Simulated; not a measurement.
# HfBr3, r2SCAN: a self-consistent calculation at fixed positions

Program: an electronic-structure code (development build), plane waves with its own PAW datasets. The system is an isolated atom, molecule or cluster in a periodic box.

## Input

Lengths are in Å, energies in eV and positions fractional. Keys for the starting density, mixing and convergence are left out.

```yaml
crystal:
  lattice:
    - [15.653571, 0.0, 0.0]
    - [0.0, 15.653571, 0.0]
    - [0.0, 0.0, 15.653571]
  atoms:
    - { symbol: Hf, position: [0.5, 0.5, 0.5] }
    - { symbol: Br, position: [0.675260897, 0.5, 0.5] }
    - { symbol: Br, position: [0.412369551, 0.651780389, 0.5] }
    - { symbol: Br, position: [0.412369551, 0.348219611, 0.5] }
kpoints:
  mp_grid: { grid: [1, 1, 1], shift: [0.0, 0.0, 0.0] }
magnetization:
  spin_polarized: true
scf:
  occupations: { method: cold, width: 0.0371 }
hamiltonian:
  pseudopotentials: { kind: paw }
  xc: r2scan
basis:
  ecutwfc: 500
```

## Result

- Free energy: -24114.3777 eV per cell, -6028.5944 eV per atom (its zero depends on the PAW datasets)
- Energy extrapolated to zero smearing: -24114.3777 eV per cell
- Valence electrons: 47
- k-points at the start of the run: 1
- Spin: collinear
- Total spin moment of the cell: about 1.0 μB

Electrons near each atom are the smooth valence density's integral over a sphere (radii in Å: Hf 1.40, Br 1.40). The spheres may overlap, only waves up to 11 Å⁻¹ are summed, and the values aren't ionic charges. The spin moments are the program's own, from other spheres that don't overlap.

| Atom | Electrons | Spin moment, μB |
|---|---|---|
| Hf 1 | 23.51 | 0.52 |
| Br 2 | 6.02 | -0.01 |
| Br 3 | 6.02 | -0.01 |
| Br 4 | 6.02 | -0.01 |

Long-wave Fourier components of the smooth valence density, as its integral over the cell times exp(-iG·r), in electrons:

| h k l | d, Å | Re | Im |
|---|---|---|---|
| 0 0 1 | 15.654 | -45.8 | 0.00 |
| 0 1 0 | 15.654 | -40.0 | 0.00 |
| 1 0 0 | 15.654 | -40.0 | -1.05 |
| 0 1 1 | 11.069 | 39.0 | 0.00 |
| 0 1 -1 | 11.069 | 39.0 | 0.00 |
| 1 0 1 | 11.069 | 39.0 | 1.02 |
| 1 0 -1 | 11.069 | 39.0 | 1.02 |
| 1 1 0 | 11.069 | 34.2 | -1.89 |
| 1 -1 0 | 11.069 | 34.2 | -1.89 |
| 1 1 1 | 9.038 | -33.5 | 1.82 |
| 1 1 -1 | 9.038 | -33.5 | 1.82 |
| 1 -1 1 | 9.038 | -33.5 | 1.82 |
| 1 -1 -1 | 9.038 | -33.5 | 1.82 |
| 0 0 2 | 7.827 | 42.5 | 0.00 |

This state isn't known to be the ground state.
